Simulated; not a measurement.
# Cl9Mn3Cs3, r2SCAN: a self-consistent calculation at fixed positions

Program: an electronic-structure code (development build), plane waves with its own PAW datasets. The cell matches entry 2106968 of the Crystallography Open Database, at 0.994 times its volume per atom.

## Input

Lengths are in Å, energies in eV and positions fractional. Keys for the starting density, mixing and convergence are left out.

```yaml
crystal:
  lattice:
    - [3.63782628, 2.10029826, 9.14197223]
    - [-3.63782628, 2.10029826, 9.14197223]
    - [0.0, -4.20059651, 9.14197223]
  atoms:
    - { symbol: Cl, position: [0.0069, 0.0069, 0.4887] }
    - { symbol: Cl, position: [0.4887, 0.0069, 0.0069] }
    - { symbol: Cl, position: [0.0069, 0.4887, 0.0069] }
    - { symbol: Cl, position: [0.2179, 0.2179, 0.7355] }
    - { symbol: Cl, position: [0.7355, 0.2179, 0.2179] }
    - { symbol: Cl, position: [0.2179, 0.7355, 0.2179] }
    - { symbol: Mn, position: [0.116, 0.116, 0.116] }
    - { symbol: Mn, position: [0.9998, 0.9998, 0.9998] }
    - { symbol: Cs, position: [0.7184, 0.7184, 0.7184] }
    - { symbol: Cl, position: [0.7869, 0.7869, 0.2543] }
    - { symbol: Cl, position: [0.2543, 0.7869, 0.7869] }
    - { symbol: Cl, position: [0.7869, 0.2543, 0.7869] }
    - { symbol: Cs, position: [0.4968, 0.4968, 0.4968] }
    - { symbol: Mn, position: [0.8841, 0.8841, 0.8841] }
    - { symbol: Cs, position: [0.2817, 0.2817, 0.2817] }
kpoints:
  mp_grid: { grid: [3, 3, 3], shift: [0.5, 0.5, 0.5] }
magnetization:
  spin_polarized: false
scf:
  occupations: { method: fermi_dirac, width: 0.1057 }
  lower_state_search: "off"
hamiltonian:
  pseudopotentials: { kind: paw }
  xc: r2scan
basis:
  ecutwfc: 500
```

## Result

- Free energy: -38539.6293 eV per cell, -2569.3086 eV per atom (its zero depends on the PAW datasets)
- Energy extrapolated to zero smearing: -38539.3331 eV per cell
- Valence electrons: 135
- k-points at the start of the run: 6
- Spin: not polarised

Electrons near each atom are the smooth valence density's integral over a sphere (radii in Å: Cl 1.28, Mn 1.40, Cs 1.40). The spheres may overlap, only waves up to 11 Å⁻¹ are summed, and the values aren't ionic charges.

| Atom | Electrons |
|---|---|
| Cl 1 | 6.23 |
| Cl 2 | 6.23 |
| Cl 3 | 6.23 |
| Cl 4 | 6.21 |
| Cl 5 | 6.21 |
| Cl 6 | 6.21 |
| Mn 7 | 14.01 |
| Mn 8 | 14.02 |
| Cs 9 | 6.67 |
| Cl 10 | 6.22 |
| Cl 11 | 6.22 |
| Cl 12 | 6.22 |
| Cs 13 | 6.68 |
| Mn 14 | 13.95 |
| Cs 15 | 6.67 |

Long-wave Fourier components of the smooth valence density, as its integral over the cell times exp(-iG·r), in electrons:

| h k l | d, Å | Re | Im |
|---|---|---|---|
| 1 1 1 | 9.142 | -2.29 | -0.07 |
| 0 1 0 | 6.141 | 34.7 | -1.19 |
| 0 0 1 | 6.141 | 34.7 | -1.19 |
| 1 0 0 | 6.141 | 34.7 | -1.19 |
| 0 1 1 | 5.725 | 16.9 | 0.17 |
| 1 0 1 | 5.725 | 16.9 | 0.17 |
| 1 1 0 | 5.725 | 16.9 | 0.17 |
| 1 1 2 | 4.639 | -11.1 | 1.97 |
| 1 2 1 | 4.639 | -11.1 | 1.97 |
| 2 1 1 | 4.639 | -11.1 | 1.97 |
| 2 2 2 | 4.571 | 3.78 | 0.20 |
| 1 2 2 | 4.137 | -11.2 | 0.75 |
| 2 1 2 | 4.137 | -11.2 | 0.75 |
| 2 2 1 | 4.137 | -11.2 | 0.75 |

This state isn't known to be the ground state.
